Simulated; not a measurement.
# Rh24Zr8, r2SCAN: a self-consistent calculation at fixed positions

Program: an electronic-structure code (development build), plane waves with its own PAW datasets. The cell is a slab in vacuum. It was generated, and needn't be a real material.

## Input

Lengths are in Å, energies in eV and positions fractional. Keys for the starting density, mixing and convergence are left out.

```yaml
crystal:
  lattice:
    - [5.76706, 0.0, 0.0]
    - [-2.857148, -4.745642, 0.0]
    - [0.0, 0.0, 33.2078167]
  atoms:
    - { symbol: Rh, position: [0.642862, 0.824449, 0.25739987] }
    - { symbol: Rh, position: [0.691871, 0.820741, 0.39499195] }
    - { symbol: Rh, position: [0.687583, 0.807118, 0.53451241] }
    - { symbol: Rh, position: [0.756862, 0.804876, 0.67684775] }
    - { symbol: Rh, position: [0.8461, 0.165666, 0.32790555] }
    - { symbol: Rh, position: [0.834787, 0.144549, 0.46542267] }
    - { symbol: Rh, position: [0.908783, 0.133693, 0.60361375] }
    - { symbol: Rh, position: [0.924927, 0.136724, 0.73857722] }
    - { symbol: Rh, position: [0.197795, 0.359899, 0.25797026] }
    - { symbol: Rh, position: [0.199981, 0.307979, 0.39698989] }
    - { symbol: Rh, position: [0.223013, 0.324701, 0.53606979] }
    - { symbol: Rh, position: [0.245979, 0.276728, 0.67290521] }
    - { symbol: Rh, position: [0.363939, 0.187265, 0.32776643] }
    - { symbol: Rh, position: [0.378436, 0.155237, 0.46194155] }
    - { symbol: Rh, position: [0.394547, 0.094991, 0.60533807] }
    - { symbol: Rh, position: [0.429168, 0.128307, 0.74128544] }
    - { symbol: Rh, position: [0.177753, 0.824017, 0.25596383] }
    - { symbol: Rh, position: [0.182596, 0.780714, 0.39408226] }
    - { symbol: Rh, position: [0.225641, 0.812312, 0.53537882] }
    - { symbol: Rh, position: [0.244896, 0.783427, 0.6665984] }
    - { symbol: Rh, position: [0.870856, 0.676521, 0.32370101] }
    - { symbol: Rh, position: [0.874212, 0.626592, 0.46852893] }
    - { symbol: Rh, position: [0.879908, 0.62177, 0.60638302] }
    - { symbol: Rh, position: [0.891063, 0.61369, 0.74403617] }
    - { symbol: Zr, position: [0.676081, 0.355207, 0.25800118] }
    - { symbol: Zr, position: [0.669173, 0.292665, 0.3987258] }
    - { symbol: Zr, position: [0.74095, 0.328416, 0.53514232] }
    - { symbol: Zr, position: [0.743841, 0.290033, 0.67158202] }
    - { symbol: Zr, position: [0.339453, 0.650756, 0.32805781] }
    - { symbol: Zr, position: [0.387335, 0.650768, 0.46414585] }
    - { symbol: Zr, position: [0.392346, 0.616533, 0.60480555] }
    - { symbol: Zr, position: [0.423645, 0.618057, 0.74027527] }
kpoints:
  mp_grid: { grid: [4, 4, 1], shift: [0.0, 0.5, 0.0] }
magnetization:
  spin_polarized: false
scf:
  occupations: { method: cold, width: 0.04 }
  lower_state_search: "off"
hamiltonian:
  pseudopotentials: { kind: paw }
  xc: r2scan
efield:
  axis: 3
  dipole_correction: true
basis:
  ecutwfc: 500
```

## Result

- Free energy: -187537.9710 eV per cell, -5860.5616 eV per atom (its zero depends on the PAW datasets)
- Energy extrapolated to zero smearing: -187537.9714 eV per cell
- Valence electrons: 504
- k-points at the start of the run: 8
- Spin: not polarised

Electrons near each atom are the smooth valence density's integral over a sphere (radii in Å: Rh 1.40, Zr 1.40). The spheres may overlap, only waves up to 11 Å⁻¹ are summed, and the values aren't ionic charges.

| Atom | Electrons |
|---|---|
| Rh 1 | 16.27 |
| Rh 2 | 16.37 |
| Rh 3 | 16.40 |
| Rh 4 | 16.42 |
| Rh 5 | 16.32 |
| Rh 6 | 16.46 |
| Rh 7 | 16.37 |
| Rh 8 | 16.30 |
| Rh 9 | 16.27 |
| Rh 10 | 16.39 |
| Rh 11 | 16.37 |
| Rh 12 | 16.39 |
| Rh 13 | 16.37 |
| Rh 14 | 16.42 |
| Rh 15 | 16.45 |
| Rh 16 | 16.23 |
| Rh 17 | 16.23 |
| Rh 18 | 16.39 |
| Rh 19 | 16.36 |
| Rh 20 | 16.46 |
| Rh 21 | 16.33 |
| Rh 22 | 16.40 |
| Rh 23 | 16.40 |
| Rh 24 | 16.20 |
| Zr 25 | 10.04 |
| Zr 26 | 10.24 |
| Zr 27 | 10.19 |
| Zr 28 | 10.19 |
| Zr 29 | 10.22 |
| Zr 30 | 10.18 |
| Zr 31 | 10.26 |
| Zr 32 | 10.05 |

Long-wave Fourier components of the smooth valence density, as its integral over the cell times exp(-iG·r), in electrons:

| h k l | d, Å | Re | Im |
|---|---|---|---|
| 0 0 1 | 33.208 | -287 | 0.20 |
| 0 0 2 | 16.604 | -49.3 | -2.22 |
| 0 0 3 | 11.069 | 90.0 | 1.64 |
| 0 0 4 | 8.302 | 44.3 | 2.34 |
| 0 0 5 | 6.642 | -40.9 | -3.33 |
| 0 0 6 | 5.535 | -46.5 | 0.51 |
| 1 0 0 | 4.941 | 9.48 | -5.06 |
| 1 -1 0 | 4.916 | 7.54 | -3.63 |
| 1 0 1 | 4.887 | -12.4 | 7.21 |
| 1 0 -1 | 4.887 | 2.95 | -1.98 |
| 1 -1 1 | 4.863 | 6.83 | 1.35 |
| 1 -1 -1 | 4.863 | -11.5 | 0.63 |
| 0 1 0 | 4.746 | 11.5 | 3.36 |
| 0 0 7 | 4.744 | 18.4 | 0.14 |

This state isn't known to be the ground state.
